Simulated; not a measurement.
# Mg2I4O8, LDA: a self-consistent calculation at fixed positions

Program: an electronic-structure code (development build), plane waves with its own PAW datasets. The cell is a slab in vacuum. It was generated, and needn't be a real material.

## Input

Lengths are in Å, energies in eV and positions fractional. Keys for the starting density, mixing and convergence are left out.

```yaml
crystal:
  lattice:
    - [7.083378, 0.0, 0.0]
    - [3.473453, 6.177671, 0.0]
    - [0.0, 0.0, 22.28439483]
  atoms:
    - { symbol: Mg, position: [0.312389, 0.296346, 0.50643936] }
    - { symbol: Mg, position: [0.966904, 0.962147, 0.44235122] }
    - { symbol: I, position: [0.813331, 0.783616, 0.59942337] }
    - { symbol: I, position: [0.648991, 0.630695, 0.47382283] }
    - { symbol: I, position: [0.814683, 0.276121, 0.6013764] }
    - { symbol: I, position: [0.317455, 0.791659, 0.60304352] }
    - { symbol: O, position: [0.489673, 0.483052, 0.54180005] }
    - { symbol: O, position: [0.977241, 0.954708, 0.54651877] }
    - { symbol: O, position: [0.494568, 0.923399, 0.54369563] }
    - { symbol: O, position: [0.33726, 0.782791, 0.40567655] }
    - { symbol: O, position: [0.29584, 0.305383, 0.39695649] }
    - { symbol: O, position: [0.781669, 0.788133, 0.40387301] }
    - { symbol: O, position: [0.941109, 0.467397, 0.53995669] }
    - { symbol: O, position: [0.780133, 0.336517, 0.40626468] }
kpoints:
  mp_grid: { grid: [3, 3, 1], shift: [0.0, 0.5, 0.0] }
magnetization:
  spin_polarized: false
scf:
  occupations: { method: fermi_dirac }
hamiltonian:
  pseudopotentials: { kind: paw }
  xc: lda
basis:
  ecutwfc: 420
efield:
  axis: 3
  dipole_correction: true
```

## Result

- Free energy: -37640.2240 eV per cell, -2688.5874 eV per atom (its zero depends on the PAW datasets)
- Energy extrapolated to zero smearing: -37639.9162 eV per cell
- Valence electrons: 136
- k-points at the start of the run: 5
- Spin: not polarised

Electrons near each atom are the smooth valence density's integral over a sphere (radii in Å: Mg 1.40, I 1.40, O 0.95). The spheres may overlap, only waves up to 11 Å⁻¹ are summed, and the values aren't ionic charges.

| Atom | Electrons |
|---|---|
| Mg 1 | 8.57 |
| Mg 2 | 8.60 |
| I 3 | 14.87 |
| I 4 | 14.64 |
| I 5 | 14.85 |
| I 6 | 14.86 |
| O 7 | 5.45 |
| O 8 | 5.43 |
| O 9 | 5.46 |
| O 10 | 5.24 |
| O 11 | 5.13 |
| O 12 | 5.27 |
| O 13 | 5.46 |
| O 14 | 5.26 |

Long-wave Fourier components of the smooth valence density, as its integral over the cell times exp(-iG·r), in electrons:

| h k l | d, Å | Re | Im |
|---|---|---|---|
| 0 0 1 | 22.284 | -119 | 16.6 |
| 0 0 2 | 11.142 | 74.3 | -25.5 |
| 0 0 3 | 7.428 | -21.1 | 23.5 |
| 0 1 0 | 6.178 | -2.56 | 21.5 |
| 1 0 0 | 6.174 | -0.79 | 22.0 |
| 1 1 0 | 6.116 | 9.68 | -18.1 |
| 0 1 1 | 5.953 | -2.45 | -15.5 |
| 0 1 -1 | 5.953 | 9.22 | -20.9 |
| 1 0 1 | 5.950 | -3.54 | -16.2 |
| 1 0 -1 | 5.950 | 6.94 | -21.7 |
| 1 1 1 | 5.898 | -3.29 | 21.8 |
| 1 1 -1 | 5.898 | -10.9 | 9.91 |
| 0 0 4 | 5.571 | -21.2 | -13.3 |
| 0 1 2 | 5.403 | 2.71 | 5.74 |

This state isn't known to be the ground state.
